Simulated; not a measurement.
# Mn2N2, r2SCAN: a self-consistent calculation at fixed positions

Program: an electronic-structure code (development build), plane waves with its own PAW datasets. The cell is a known structure type with other elements put in, at an estimated volume. It was generated, and needn't be a real material.

## Input

Lengths are in Å, energies in eV and positions fractional. Keys for the starting density, mixing and convergence are left out.

```yaml
crystal:
  lattice:
    - [2.08003981, 2.08003981, 0.0]
    - [-2.08003981, 2.08003981, 0.0]
    - [0.0, 0.0, 4.16007963]
  atoms:
    - { symbol: Mn, position: [0.0, 0.0, 0.0], spin: 4.0 }
    - { symbol: Mn, position: [0.5, 0.5, 0.5], spin: 4.0 }
    - { symbol: "N", position: [0.0, 0.0, 0.5] }
    - { symbol: "N", position: [0.5, 0.5, 0.0] }
kpoints:
  mp_grid: { grid: [6, 6, 4], shift: [0.0, 0.0, 0.5] }
magnetization:
  spin_polarized: true
scf:
  occupations: { method: fermi_dirac, width: 0.0249 }
hamiltonian:
  pseudopotentials: { kind: paw }
  xc: r2scan
basis:
  ecutwfc: 500
```

## Result

- Free energy: -8579.9682 eV per cell, -2144.9921 eV per atom (its zero depends on the PAW datasets)
- Energy extrapolated to zero smearing: -8579.9665 eV per cell
- Valence electrons: 40
- k-points at the start of the run: 72 (the crystal's symmetry wasn't imposed)
- Spin: collinear
- Total spin moment of the cell: about 0.0 μB

Electrons near each atom are the smooth valence density's integral over a sphere (radii in Å: Mn 1.40, N 1.02). The spheres may overlap, only waves up to 11 Å⁻¹ are summed, and the values aren't ionic charges. The spin moments are the program's own, from other spheres that don't overlap.

| Atom | Electrons | Spin moment, μB |
|---|---|---|
| Mn 1 | 15.00 | -3.29 |
| Mn 2 | 15.00 | 3.29 |
| N 3 | 5.04 | 0.04 |
| N 4 | 5.04 | -0.04 |

Long-wave Fourier components of the smooth valence density, as its integral over the cell times exp(-iG·r), in electrons:

| h k l | d, Å | Re | Im |
|---|---|---|---|
| 0 1 1 | 2.402 | 12.2 | 0.00 |
| 0 1 -1 | 2.402 | 12.2 | 0.00 |
| 1 0 1 | 2.402 | 12.2 | 0.00 |
| 1 0 -1 | 2.402 | 12.2 | 0.00 |
| 0 0 2 | 2.080 | 20.1 | 0.00 |
| 1 1 0 | 2.080 | 20.1 | 0.00 |
| 1 -1 0 | 2.080 | 20.1 | 0.00 |
| 1 1 2 | 1.471 | 12.0 | 0.00 |
| 1 1 -2 | 1.471 | 12.0 | 0.00 |
| 1 -1 2 | 1.471 | 12.0 | 0.00 |
| 1 -1 -2 | 1.471 | 12.0 | 0.00 |
| 0 2 0 | 1.471 | 12.1 | 0.00 |
| 2 0 0 | 1.471 | 12.1 | 0.00 |
| 0 1 3 | 1.254 | 6.52 | 0.00 |

This state isn't known to be the ground state.
